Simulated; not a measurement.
# HfF6Rb2Co, r2SCAN: a self-consistent calculation at fixed positions

Program: an electronic-structure code (development build), plane waves with its own PAW datasets. The cell is a crystal's, with a point defect. It was generated, and needn't be a real material.

## Input

Lengths are in Å, energies in eV and positions fractional. Keys for the starting density, mixing and convergence are left out.

```yaml
crystal:
  lattice:
    - [6.089425, 0.122562, -0.06078]
    - [-2.938571, 5.335586, 0.050668]
    - [-0.04771, 0.01838, 5.08485]
  atoms:
    - { symbol: Hf, position: [0.998398, 0.001685, 0.998131] }
    - { symbol: F, position: [0.168642, 0.833567, 0.207788] }
    - { symbol: F, position: [0.175337, 0.333336, 0.214881] }
    - { symbol: F, position: [0.662544, 0.82381, 0.203444] }
    - { symbol: F, position: [0.825362, 0.159224, 0.779631] }
    - { symbol: F, position: [0.328264, 0.164068, 0.798183] }
    - { symbol: F, position: [0.825746, 0.664756, 0.790896] }
    - { symbol: Rb, position: [0.328128, 0.677241, 0.685306] }
    - { symbol: Rb, position: [0.669268, 0.334836, 0.306418] }
    - { symbol: Co, position: [0.077095, 0.074756, 0.523715] }
kpoints:
  mp_grid: { grid: [4, 4, 4], shift: [0.5, 0.0, 0.5] }
magnetization:
  spin_polarized: false
scf:
  occupations: { method: fermi_dirac, width: 0.0136 }
  lower_state_search: "off"
hamiltonian:
  pseudopotentials: { kind: paw }
  xc: r2scan
basis:
  ecutwfc: 500
```

## Result

- Free energy: -32288.4055 eV per cell, -3228.8405 eV per atom (its zero depends on the PAW datasets)
- Energy extrapolated to zero smearing: -32288.3988 eV per cell
- Valence electrons: 103
- k-points at the start of the run: 32
- Spin: not polarised

Electrons near each atom are the smooth valence density's integral over a sphere (radii in Å: Hf 1.40, F 0.96, Rb 1.40, Co 1.39). The spheres may overlap, only waves up to 11 Å⁻¹ are summed, and the values aren't ionic charges.

| Atom | Electrons |
|---|---|
| Hf 1 | 24.41 |
| F 2 | 6.74 |
| F 3 | 6.75 |
| F 4 | 6.73 |
| F 5 | 6.75 |
| F 6 | 6.78 |
| F 7 | 6.73 |
| Rb 8 | 7.45 |
| Rb 9 | 7.44 |
| Co 10 | 16.68 |

Long-wave Fourier components of the smooth valence density, as its integral over the cell times exp(-iG·r), in electrons:

| h k l | d, Å | Re | Im |
|---|---|---|---|
| 0 1 0 | 5.394 | 36.0 | -6.44 |
| 1 0 0 | 5.393 | 35.0 | -6.97 |
| 1 -1 0 | 5.212 | 37.3 | -0.22 |
| 0 0 1 | 5.084 | 11.9 | 2.44 |
| 1 0 -1 | 3.724 | 11.3 | 4.10 |
| 0 1 1 | 3.714 | 13.1 | 9.38 |
| 0 1 -1 | 3.685 | 8.16 | 3.28 |
| 1 -1 -1 | 3.677 | 8.21 | -1.93 |
| 1 0 1 | 3.675 | 8.48 | 8.94 |
| 1 -1 1 | 3.602 | 11.3 | 1.60 |
| 1 1 0 | 3.151 | 23.1 | -11.2 |
| 1 -2 0 | 3.043 | 26.4 | 6.81 |
| 2 -1 0 | 3.042 | 26.2 | -5.70 |
| 0 2 0 | 2.697 | 4.08 | -10.4 |

This state isn't known to be the ground state.
